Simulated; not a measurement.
# GeLi, revPBE: a self-consistent calculation at fixed positions

Program: an electronic-structure code (development build), plane waves with its own PAW datasets. The cell is a crystal's, with a point defect. It was generated, and needn't be a real material.

## Input

Lengths are in Å, energies in eV and positions fractional. Keys for the starting density, mixing and convergence are left out.

```yaml
crystal:
  lattice:
    - [0.034889, 2.895633, 2.964641]
    - [2.877989, 0.017495, 2.982036]
    - [2.851305, 2.886344, 0.044179]
  atoms:
    - { symbol: Ge, position: [0.44252, 0.511513, 0.558618] }
    - { symbol: Li, position: [0.766738, 0.742136, 0.72451] }
kpoints:
  mp_grid: { grid: [5, 5, 5], shift: [0.0, 0.5, 0.5] }
magnetization:
  spin_polarized: false
scf:
  occupations: { method: fermi_dirac }
  lower_state_search: "off"
hamiltonian:
  pseudopotentials: { kind: paw }
  xc: revpbe
basis:
  ecutwfc: 420
```

## Result

- Free energy: -4502.8223 eV per cell, -2251.4111 eV per atom (its zero depends on the PAW datasets)
- Energy extrapolated to zero smearing: -4502.7976 eV per cell
- Valence electrons: 17
- k-points at the start of the run: 63
- Spin: not polarised

Electrons near each atom are the smooth valence density's integral over a sphere (radii in Å: Ge 1.40, Li 1.40). The spheres may overlap, only waves up to 11 Å⁻¹ are summed, and the values aren't ionic charges.

| Atom | Electrons |
|---|---|
| Ge 1 | 12.55 |
| Li 2 | 2.90 |

Long-wave Fourier components of the smooth valence density, as its integral over the cell times exp(-iG·r), in electrons:

| h k l | d, Å | Re | Im |
|---|---|---|---|
| 1 1 1 | 3.377 | -9.94 | -1.09 |
| 0 1 0 | 3.350 | -10.2 | 2.65 |
| 1 0 0 | 3.323 | -9.20 | -1.71 |
| 0 0 1 | 3.310 | -9.75 | 5.55 |
| 1 1 0 | 2.951 | 7.29 | 2.81 |
| 1 0 1 | 2.882 | 7.57 | -0.15 |
| 0 1 1 | 2.847 | 6.67 | -4.35 |
| 2 1 1 | 2.071 | 8.63 | 2.08 |
| 1 2 1 | 2.071 | 8.91 | -0.90 |
| 0 1 -1 | 2.052 | 8.68 | 2.02 |
| 1 1 2 | 2.028 | 8.15 | -2.82 |
| 1 0 -1 | 2.027 | 6.95 | 4.54 |
| 1 -1 0 | 2.023 | 8.14 | 2.87 |
| 2 2 1 | 1.785 | -6.53 | -0.01 |

This state isn't known to be the ground state.
